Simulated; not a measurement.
# F6CdTi, r2SCAN +U: a self-consistent calculation at fixed positions

Program: an electronic-structure code (development build), plane waves with its own PAW datasets. The cell is strained, with displaced atoms. It was generated, and needn't be a real material.

## Input

Lengths are in Å, energies in eV and positions fractional. Keys for the starting density, mixing and convergence are left out.

```yaml
crystal:
  lattice:
    - [5.373274, -0.145395, 0.084661]
    - [-2.812553, 4.669649, 0.061867]
    - [-2.653899, 1.71119, 4.80207]
  atoms:
    - { symbol: F, position: [0.381817, 0.954351, 0.20021] }
    - { symbol: F, position: [0.028321, 0.205598, 0.215343] }
    - { symbol: F, position: [0.78181, 0.616443, 0.214869] }
    - { symbol: F, position: [0.623248, 0.043562, 0.788035] }
    - { symbol: F, position: [0.960675, 0.776937, 0.790336] }
    - { symbol: F, position: [0.209449, 0.372597, 0.789271] }
    - { symbol: Cd, position: [0.998188, 0.993179, 0.995666] }
    - { symbol: Ti, position: [0.495381, 0.51105, 0.487527] }
kpoints:
  mp_grid: { grid: [4, 4, 4], shift: [0.5, 0.0, 0.5] }
magnetization:
  spin_polarized: true
scf:
  occupations: { method: fermi_dirac }
hamiltonian:
  pseudopotentials: { kind: paw }
  xc: r2scan
  hubbard: { projectors: atomic, sites: [{ species: Ti, l: d, u_eff: 1.39 }] }
basis:
  ecutwfc: 500
```

## Result

- Free energy: -15626.8323 eV per cell, -1953.3540 eV per atom (its zero depends on the PAW datasets)
- Energy extrapolated to zero smearing: -15626.8089 eV per cell
- Valence electrons: 74
- k-points at the start of the run: 32
- Spin: collinear
- Total spin moment of the cell: about 0.0 μB

Electrons near each atom are the smooth valence density's integral over a sphere (radii in Å: F 0.96, Cd 1.40, Ti 1.40). The spheres may overlap, only waves up to 11 Å⁻¹ are summed, and the values aren't ionic charges. The spin moments are the program's own, from other spheres that don't overlap.

| Atom | Electrons | Spin moment, μB |
|---|---|---|
| F 1 | 6.73 | -0.12 |
| F 2 | 6.69 | -0.10 |
| F 3 | 6.77 | -0.16 |
| F 4 | 6.72 | -0.14 |
| F 5 | 6.72 | -0.10 |
| F 6 | 6.78 | -0.17 |
| Cd 7 | 20.34 | -0.39 |
| Ti 8 | 9.92 | 1.02 |

Eigenvalues of the Hubbard occupation matrices (spin up; spin down):

- Ti 8 3d: 0.08 0.13 0.20 0.39 0.97; 0.06 0.07 0.07 0.19 0.20

Long-wave Fourier components of the smooth valence density, as the integral over the cell of the density times exp(-iG·r), in electrons:

| h k l | d, Å | Re | Im |
|---|---|---|---|
| 0 0 1 | 4.804 | 17.0 | -0.23 |
| 1 -1 -1 | 4.502 | 12.0 | -1.16 |
| 1 0 0 | 4.380 | 13.4 | 0.59 |
| 0 1 0 | 4.315 | 13.2 | 1.20 |
| 1 -1 0 | 3.975 | 24.2 | 0.44 |
| 0 1 1 | 3.954 | 25.2 | 1.15 |
| 1 0 -1 | 3.747 | 23.1 | -1.09 |
| 1 0 1 | 2.890 | 21.6 | 1.22 |
| 1 -1 -2 | 2.862 | 21.0 | -2.68 |
| 0 1 -1 | 2.772 | 20.8 | -0.44 |
| 1 -2 -1 | 2.723 | 5.06 | -0.01 |
| 2 -1 -1 | 2.683 | 3.10 | 0.14 |
| 1 1 0 | 2.596 | 5.00 | -0.08 |
| 0 1 2 | 2.493 | 1.88 | 0.00 |

This state isn't known to be the ground state.
